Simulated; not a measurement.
# Pd10Sr2, PBE: a self-consistent calculation at fixed positions

Program: an electronic-structure code (development build), plane waves with its own PAW datasets. The cell is disordered. It was generated, and needn't be a real material.

## Input

Lengths are in Å, energies in eV and positions fractional. Keys for the starting density, mixing and convergence are left out.

```yaml
crystal:
  lattice:
    - [5.836307, 0.417964, 1.312941]
    - [-0.596937, 6.769639, -0.241427]
    - [0.02594, 1.549022, 6.360565]
  atoms:
    - { symbol: Pd, position: [0.883953, 0.277409, 0.472906] }
    - { symbol: Pd, position: [0.659651, 0.202322, 0.173227] }
    - { symbol: Pd, position: [0.164884, 0.578396, 0.415508] }
    - { symbol: Pd, position: [0.768059, 0.724685, 0.128795] }
    - { symbol: Pd, position: [0.542604, 0.48053, 0.510739] }
    - { symbol: Pd, position: [0.716916, 0.033477, 0.830774] }
    - { symbol: Pd, position: [0.546716, 0.867919, 0.470863] }
    - { symbol: Pd, position: [0.353038, 0.888911, 0.125474] }
    - { symbol: Pd, position: [0.988614, 0.91432, 0.450662] }
    - { symbol: Pd, position: [0.163623, 0.226557, 0.133583] }
    - { symbol: Sr, position: [0.205671, 0.623824, 0.852846] }
    - { symbol: Sr, position: [0.228866, 0.116827, 0.713069] }
kpoints:
  mp_grid: { grid: [3, 3, 3], shift: [0.0, 0.5, 0.0] }
magnetization:
  spin_polarized: false
scf:
  occupations: { method: fermi_dirac }
  lower_state_search: "off"
hamiltonian:
  pseudopotentials: { kind: paw }
  xc: pbe
basis:
  ecutwfc: 420
```

## Result

- Free energy: -76815.2633 eV per cell, -6401.2719 eV per atom (its zero depends on the PAW datasets)
- Energy extrapolated to zero smearing: -76815.0561 eV per cell
- Valence electrons: 200
- k-points at the start of the run: 14
- Spin: not polarised

Electrons near each atom are the smooth valence density's integral over a sphere (radii in Å: Pd 1.40, Sr 1.40). The spheres may overlap, only waves up to 11 Å⁻¹ are summed, and the values aren't ionic charges.

| Atom | Electrons |
|---|---|
| Pd 1 | 17.45 |
| Pd 2 | 17.06 |
| Pd 3 | 17.31 |
| Pd 4 | 17.13 |
| Pd 5 | 17.32 |
| Pd 6 | 17.27 |
| Pd 7 | 17.29 |
| Pd 8 | 17.37 |
| Pd 9 | 17.30 |
| Pd 10 | 17.28 |
| Sr 11 | 8.14 |
| Sr 12 | 8.19 |

Long-wave Fourier components of the smooth valence density, as its integral over the cell times exp(-iG·r), in electrons:

| h k l | d, Å | Re | Im |
|---|---|---|---|
| 0 1 0 | 6.644 | 25.1 | 1.78 |
| 0 0 1 | 6.221 | -25.6 | -38.9 |
| 1 0 0 | 5.816 | -3.03 | 10.2 |
| 0 1 1 | 5.115 | 22.7 | -2.74 |
| 1 0 1 | 4.881 | -8.47 | -6.54 |
| 1 -1 0 | 4.546 | -11.1 | 24.7 |
| 1 1 0 | 4.223 | 4.67 | 2.45 |
| 1 1 1 | 4.145 | -42.5 | 8.41 |
| 0 1 -1 | 4.125 | 16.0 | -7.02 |
| 1 0 -1 | 3.812 | -5.40 | -1.13 |
| 1 -1 1 | 3.751 | -10.3 | -6.07 |
| 1 -1 -1 | 3.595 | 5.23 | -12.8 |
| 0 2 0 | 3.322 | -7.89 | 2.61 |
| 0 2 1 | 3.229 | -13.6 | 8.19 |

This state isn't known to be the ground state.
